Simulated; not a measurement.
# In4O8Hg2, PBE: a self-consistent calculation at fixed positions

Program: an electronic-structure code (development build), plane waves with its own PAW datasets. The cell is a known structure type with other elements put in, then strained and with its atoms displaced. It was generated, and needn't be a real material.

## Input

Lengths are in Å, energies in eV and positions fractional. Keys for the starting density, mixing and convergence are left out.

```yaml
crystal:
  lattice:
    - [-0.010553, 4.581188, 4.614746]
    - [4.602087, -0.015075, 4.619268]
    - [4.609279, 4.592902, -0.022267]
  atoms:
    - { symbol: In, position: [0.611373, 0.571319, 0.650921] }
    - { symbol: In, position: [0.140791, 0.661223, 0.591322] }
    - { symbol: In, position: [0.648469, 0.603333, 0.179429] }
    - { symbol: In, position: [0.613411, 0.130409, 0.586234] }
    - { symbol: O, position: [0.889668, 0.842268, 0.862423] }
    - { symbol: O, position: [0.887531, 0.354312, 0.353755] }
    - { symbol: O, position: [0.866908, 0.855265, 0.398758] }
    - { symbol: O, position: [0.341424, 0.828738, 0.360406] }
    - { symbol: O, position: [0.388972, 0.870308, 0.908717] }
    - { symbol: O, position: [0.404095, 0.378305, 0.365182] }
    - { symbol: O, position: [0.851665, 0.407882, 0.826431] }
    - { symbol: O, position: [0.428088, 0.353753, 0.893032] }
    - { symbol: Hg, position: [0.009942, 0.968774, 0.996535] }
    - { symbol: Hg, position: [0.314163, 0.260268, 0.207996] }
kpoints:
  mp_grid: { grid: [4, 4, 4], shift: [0.5, 0.5, 0.5] }
magnetization:
  spin_polarized: false
scf:
  occupations: { method: fermi_dirac }
  lower_state_search: "off"
hamiltonian:
  pseudopotentials: { kind: paw }
  xc: pbe
basis:
  ecutwfc: 420
```

## Result

- Free energy: -54544.1582 eV per cell, -3896.0113 eV per atom (its zero depends on the PAW datasets)
- Energy extrapolated to zero smearing: -54544.1464 eV per cell
- Valence electrons: 140
- k-points at the start of the run: 32
- Spin: not polarised

Electrons near each atom are the smooth valence density's integral over a sphere (radii in Å: In 1.40, O 0.95, Hg 1.40). The spheres may overlap, only waves up to 11 Å⁻¹ are summed, and the values aren't ionic charges.

| Atom | Electrons |
|---|---|
| In 1 | 11.94 |
| In 2 | 12.18 |
| In 3 | 11.88 |
| In 4 | 11.59 |
| O 5 | 5.66 |
| O 6 | 5.66 |
| O 7 | 5.63 |
| O 8 | 5.85 |
| O 9 | 5.57 |
| O 10 | 5.78 |
| O 11 | 5.62 |
| O 12 | 6.03 |
| Hg 13 | 18.82 |
| Hg 14 | 19.51 |

Long-wave Fourier components of the smooth valence density, as its integral over the cell times exp(-iG·r), in electrons:

| h k l | d, Å | Re | Im |
|---|---|---|---|
| 0 0 1 | 5.340 | 2.07 | -6.20 |
| 0 1 0 | 5.329 | -3.21 | 0.86 |
| 1 0 0 | 5.322 | -6.51 | -0.61 |
| 1 1 1 | 5.306 | 0.33 | 4.28 |
| 1 1 0 | 4.628 | 11.2 | 9.92 |
| 0 1 1 | 4.611 | 1.91 | -0.09 |
| 1 0 1 | 4.595 | -1.40 | 0.84 |
| 1 0 -1 | 3.273 | 24.0 | -9.51 |
| 0 1 -1 | 3.270 | 26.0 | -2.76 |
| 1 2 1 | 3.260 | 27.9 | -14.5 |
| 1 -1 0 | 3.256 | 24.4 | -18.2 |
| 1 1 2 | 3.253 | 25.2 | 18.7 |
| 2 1 1 | 3.251 | 21.2 | -3.41 |
| 1 1 -1 | 2.795 | 7.86 | -20.3 |

This state isn't known to be the ground state.
